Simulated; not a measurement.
# Se4In4, r2SCAN: a self-consistent calculation at fixed positions

Program: an electronic-structure code (development build), plane waves with its own PAW datasets. The cell is strained, with displaced atoms. It was generated, and needn't be a real material.

## Input

Lengths are in Å, energies in eV and positions fractional. Keys for the starting density, mixing and convergence are left out.

```yaml
crystal:
  lattice:
    - [6.082137, 3.402158, -0.138468]
    - [-2.0453, 3.433198, 0.100267]
    - [1.775513, 1.232931, 8.244277]
  atoms:
    - { symbol: Se, position: [0.393936, 0.006038, 0.848118] }
    - { symbol: Se, position: [0.87848, 0.493857, 0.848653] }
    - { symbol: Se, position: [0.173178, 0.998018, 0.483733] }
    - { symbol: Se, position: [0.673695, 0.501083, 0.479773] }
    - { symbol: In, position: [0.001123, 0.998818, 0.001447] }
    - { symbol: In, position: [0.509279, 0.496132, 0.999547] }
    - { symbol: In, position: [0.386235, 0.491118, 0.33673] }
    - { symbol: In, position: [0.894315, 0.989057, 0.334054] }
kpoints:
  mp_grid: { grid: [3, 5, 2], shift: [0.5, 0.5, 0.0] }
magnetization:
  spin_polarized: false
scf:
  occupations: { method: fermi_dirac }
  lower_state_search: "off"
hamiltonian:
  pseudopotentials: { kind: paw }
  xc: r2scan
basis:
  ecutwfc: 500
```

## Result

- Free energy: -44364.9271 eV per cell, -5545.6159 eV per atom (its zero depends on the PAW datasets)
- Energy extrapolated to zero smearing: -44364.9270 eV per cell
- Valence electrons: 116
- k-points at the start of the run: 16
- Spin: not polarised

Electrons near each atom are the smooth valence density's integral over a sphere (radii in Å: Se 1.40, In 1.40). The spheres may overlap, only waves up to 11 Å⁻¹ are summed, and the values aren't ionic charges.

| Atom | Electrons |
|---|---|
| Se 1 | 15.05 |
| Se 2 | 15.07 |
| Se 3 | 15.09 |
| Se 4 | 15.08 |
| In 5 | 11.46 |
| In 6 | 11.52 |
| In 7 | 11.52 |
| In 8 | 11.52 |

Long-wave Fourier components of the smooth valence density, as its integral over the cell times exp(-iG·r), in electrons:

| h k l | d, Å | Re | Im |
|---|---|---|---|
| 0 0 1 | 8.278 | -0.91 | 0.74 |
| 1 0 0 | 6.773 | -0.53 | 1.23 |
| 1 0 1 | 5.974 | -1.44 | 0.40 |
| 1 0 -1 | 4.727 | 0.20 | 2.43 |
| 0 0 2 | 4.139 | 26.3 | 46.4 |
| 0 1 0 | 3.991 | -0.01 | -0.76 |
| 1 0 2 | 3.970 | -0.95 | -0.97 |
| 0 1 1 | 3.667 | 0.95 | -0.81 |
| 0 1 -1 | 3.527 | -0.82 | -1.11 |
| 1 -1 0 | 3.498 | 23.8 | -27.8 |
| 2 0 1 | 3.429 | 23.5 | 24.8 |
| 2 0 0 | 3.387 | 9.57 | 19.2 |
| 1 1 0 | 3.382 | 22.1 | -25.2 |
| 1 1 1 | 3.321 | 9.02 | -20.3 |

This state isn't known to be the ground state.
